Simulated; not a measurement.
# Ge12O24, PBE +U: a self-consistent calculation at fixed positions

Program: an electronic-structure code (development build), plane waves with its own PAW datasets. The cell is a crystal's, with a point defect. It was generated, and needn't be a real material.

## Input

Lengths are in Å, energies in eV and positions fractional. Keys for the starting density, mixing and convergence are left out.

```yaml
crystal:
  lattice:
    - [4.42703935, 4.42703935, 0.0]
    - [-4.42703935, 4.42703935, 0.0]
    - [0.0, 0.0, 8.76553791]
  atoms:
    - { symbol: Ge, position: [0.0, 0.007131971, 0.006064601] }
    - { symbol: Ge, position: [0.0, 0.0, 0.333333333] }
    - { symbol: Ge, position: [0.0, 0.007131971, 0.660602066] }
    - { symbol: Ge, position: [0.5, 0.5, 0.0] }
    - { symbol: Ge, position: [0.5, 0.5, 0.333333333] }
    - { symbol: Ge, position: [0.5, 0.5, 0.666666667] }
    - { symbol: Ge, position: [0.5, 0.0, 0.166666667] }
    - { symbol: Ge, position: [0.5, 0.0, 0.5] }
    - { symbol: Ge, position: [0.5, 0.0, 0.833333333] }
    - { symbol: Ge, position: [0.0, 0.5, 0.166666667] }
    - { symbol: Ge, position: [0.0, 0.5, 0.5] }
    - { symbol: Ge, position: [0.0, 0.488911269, 0.833333333] }
    - { symbol: O, position: [0.304, 0.0, 0.0] }
    - { symbol: O, position: [0.304, 0.0, 0.333333333] }
    - { symbol: O, position: [0.304, 0.0, 0.666666667] }
    - { symbol: O, position: [0.804, 0.5, 0.0] }
    - { symbol: O, position: [0.804, 0.5, 0.333333333] }
    - { symbol: O, position: [0.804, 0.5, 0.666666667] }
    - { symbol: O, position: [0.696, 0.0, 0.0] }
    - { symbol: O, position: [0.696, 0.0, 0.333333333] }
    - { symbol: O, position: [0.696, 0.0, 0.666666667] }
    - { symbol: O, position: [0.196, 0.5, 0.0] }
    - { symbol: O, position: [0.196, 0.5, 0.333333333] }
    - { symbol: O, position: [0.196, 0.5, 0.666666667] }
    - { symbol: O, position: [0.5, 0.696, 0.166666667] }
    - { symbol: O, position: [0.5, 0.696, 0.5] }
    - { symbol: O, position: [0.5, 0.696, 0.833333333] }
    - { symbol: O, position: [0.0, 0.196, 0.166666667] }
    - { symbol: O, position: [0.0, 0.196, 0.5] }
    - { symbol: O, position: [0.0, 0.196, 0.833333333] }
    - { symbol: O, position: [0.5, 0.304, 0.166666667] }
    - { symbol: O, position: [0.5, 0.304, 0.5] }
    - { symbol: O, position: [0.5, 0.304, 0.833333333] }
    - { symbol: O, position: [0.0, 0.804, 0.166666667] }
    - { symbol: O, position: [0.0, 0.804, 0.5] }
    - { symbol: O, position: [0.0, 0.804, 0.833333333], spin: 1.0 }
kpoints:
  mp_grid: { grid: [3, 3, 2], shift: [0.0, 0.0, 0.5] }
magnetization:
  spin_polarized: true
scf:
  occupations: { method: gaussian, width: 0.0971 }
hamiltonian:
  pseudopotentials: { kind: paw }
  xc: pbe
  hubbard:
    projectors: all-electron-ortho-atomic
    sites: [{ species: O, l: p, u_eff: 8.35 }]
basis:
  ecutwfc: 420
total_charge: 1
```

## Result

- Free energy: -65089.9119 eV per cell, -1808.0531 eV per atom (its zero depends on the PAW datasets)
- Energy extrapolated to zero smearing: -65089.9119 eV per cell
- Valence electrons: 311
- k-points at the start of the run: 4
- Spin: collinear

Electrons near each atom are the smooth valence density's integral over a sphere (radii in Å: Ge 1.40, O 0.95). The spheres may overlap, only waves up to 11 Å⁻¹ are summed, and the values aren't ionic charges. The spin moments are the program's own, from other spheres that don't overlap.

| Atom | Electrons | Spin moment, μB |
|---|---|---|
| Ge 1 | 14.15 | 0.00 |
| Ge 2 | 14.10 | 0.00 |
| Ge 3 | 14.15 | 0.00 |
| Ge 4 | 14.12 | 0.00 |
| Ge 5 | 14.10 | 0.00 |
| Ge 6 | 14.12 | 0.00 |
| Ge 7 | 14.11 | 0.00 |
| Ge 8 | 14.11 | 0.00 |
| Ge 9 | 14.12 | 0.00 |
| Ge 10 | 14.11 | 0.00 |
| Ge 11 | 14.11 | 0.00 |
| Ge 12 | 14.15 | 0.00 |
| O 13 | 5.89 | 0.01 |
| O 14 | 5.89 | 0.00 |
| O 15 | 5.89 | 0.01 |
| O 16 | 5.89 | 0.00 |
| O 17 | 5.89 | 0.00 |
| O 18 | 5.89 | 0.00 |
| O 19 | 5.89 | 0.01 |
| O 20 | 5.89 | 0.00 |
| O 21 | 5.89 | 0.01 |
| O 22 | 5.89 | 0.00 |
| O 23 | 5.89 | 0.00 |
| O 24 | 5.89 | 0.00 |
| O 25 | 5.89 | 0.00 |
| O 26 | 5.89 | 0.00 |
| O 27 | 5.89 | 0.00 |
| O 28 | 5.91 | 0.00 |
| O 29 | 5.91 | 0.00 |
| O 30 | 5.91 | 0.00 |
| O 31 | 5.89 | 0.00 |
| O 32 | 5.89 | 0.00 |
| O 33 | 5.89 | 0.00 |
| O 34 | 5.89 | 0.00 |
| O 35 | 5.89 | 0.00 |
| O 36 | 5.57 | 0.82 |

Long-wave Fourier components of the smooth valence density, as its integral over the cell times exp(-iG·r), in electrons:

| h k l | d, Å | Re | Im |
|---|---|---|---|
| 0 0 1 | 8.765 | -0.56 | -0.97 |
| 0 1 0 | 6.261 | -0.12 | -2.17 |
| 1 0 0 | 6.261 | -0.30 | 0.00 |
| 0 1 1 | 5.095 | 0.94 | -1.55 |
| 0 1 -1 | 5.095 | -1.81 | -0.04 |
| 1 0 1 | 5.095 | -0.53 | -0.91 |
| 1 0 -1 | 5.095 | -0.53 | 0.91 |
| 1 1 0 | 4.427 | -0.09 | -2.01 |
| 1 -1 0 | 4.427 | -0.09 | 2.01 |
| 0 0 2 | 4.383 | 0.87 | -1.51 |
| 1 1 1 | 3.952 | 0.86 | -1.42 |
| 1 1 -1 | 3.952 | -1.66 | -0.04 |
| 1 -1 1 | 3.952 | -1.66 | 0.04 |
| 1 -1 -1 | 3.952 | 0.86 | 1.42 |

This state isn't known to be the ground state.
